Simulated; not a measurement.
# In2Sb4S8Br2, PBEsol: a self-consistent calculation at fixed positions

Program: an electronic-structure code (development build), plane waves with its own PAW datasets. The cell is strained, with displaced atoms. It was generated, and needn't be a real material.

## Input

Lengths are in Å, energies in eV and positions fractional. Keys for the starting density, mixing and convergence are left out.

```yaml
crystal:
  lattice:
    - [0.140597, 3.981684, -0.029848]
    - [9.820949, -1.624042, 0.166781]
    - [-4.40924, 1.909027, -10.295018]
  atoms:
    - { symbol: In, position: [0.3145, 0.106973, 0.441945] }
    - { symbol: In, position: [0.692131, 0.897372, 0.580092] }
    - { symbol: Sb, position: [0.990659, 0.28793, 0.212962] }
    - { symbol: Sb, position: [0.901053, 0.73082, 0.813184] }
    - { symbol: Sb, position: [0.70617, 0.348439, 0.89346] }
    - { symbol: Sb, position: [0.322106, 0.686555, 0.099645] }
    - { symbol: S, position: [0.175096, 0.060154, 0.649866] }
    - { symbol: S, position: [0.793465, 0.933279, 0.3658] }
    - { symbol: S, position: [0.272072, 0.477771, 0.871761] }
    - { symbol: S, position: [0.698989, 0.485689, 0.125096] }
    - { symbol: S, position: [0.089651, 0.189266, 0.971588] }
    - { symbol: S, position: [0.96384, 0.821843, 0.041712] }
    - { symbol: S, position: [0.383341, 0.12332, 0.206821] }
    - { symbol: S, position: [0.565135, 0.823255, 0.776473] }
    - { symbol: Br, position: [0.808948, 0.298297, 0.507432] }
    - { symbol: Br, position: [0.057874, 0.666936, 0.471911] }
kpoints:
  mp_grid: { grid: [5, 2, 2], shift: [0.0, 0.5, 0.5] }
magnetization:
  spin_polarized: false
scf:
  occupations: { method: fermi_dirac }
  lower_state_search: "off"
hamiltonian:
  pseudopotentials: { kind: paw }
  xc: pbesol
basis:
  ecutwfc: 420
```

## Result

- Free energy: -49236.2510 eV per cell, -3077.2657 eV per atom (its zero depends on the PAW datasets)
- Energy extrapolated to zero smearing: -49236.2295 eV per cell
- Valence electrons: 148
- k-points at the start of the run: 10
- Spin: not polarised

Electrons near each atom are the smooth valence density's integral over a sphere (radii in Å: In 1.40, Sb 1.40, S 1.32, Br 1.40). The spheres may overlap, only waves up to 11 Å⁻¹ are summed, and the values aren't ionic charges.

| Atom | Electrons |
|---|---|
| In 1 | 11.53 |
| In 2 | 11.54 |
| Sb 3 | 13.01 |
| Sb 4 | 13.69 |
| Sb 5 | 13.16 |
| Sb 6 | 12.94 |
| S 7 | 5.37 |
| S 8 | 5.33 |
| S 9 | 5.45 |
| S 10 | 5.29 |
| S 11 | 5.22 |
| S 12 | 5.38 |
| S 13 | 5.29 |
| S 14 | 5.93 |
| Br 15 | 6.14 |
| Br 16 | 6.06 |

Long-wave Fourier components of the smooth valence density, as its integral over the cell times exp(-iG·r), in electrons:

| h k l | d, Å | Re | Im |
|---|---|---|---|
| 0 0 1 | 10.209 | 10.3 | 0.52 |
| 0 1 0 | 8.990 | 5.59 | 0.80 |
| 0 1 -1 | 8.785 | -13.3 | 2.99 |
| 0 1 1 | 5.681 | -46.0 | 3.09 |
| 0 1 -2 | 5.528 | -7.27 | 5.62 |
| 0 0 2 | 5.104 | 8.63 | 1.67 |
| 0 2 -1 | 4.935 | -3.96 | 4.31 |
| 0 2 0 | 4.495 | -28.1 | 5.02 |
| 0 2 -2 | 4.393 | 10.9 | -3.32 |
| 1 0 0 | 3.924 | 12.0 | 8.05 |
| 1 -1 1 | 3.829 | 7.41 | 8.87 |
| 1 0 1 | 3.817 | -14.1 | -3.51 |
| 0 1 2 | 3.813 | 14.2 | -4.68 |
| 0 1 -3 | 3.735 | -13.6 | 2.61 |

This state isn't known to be the ground state.
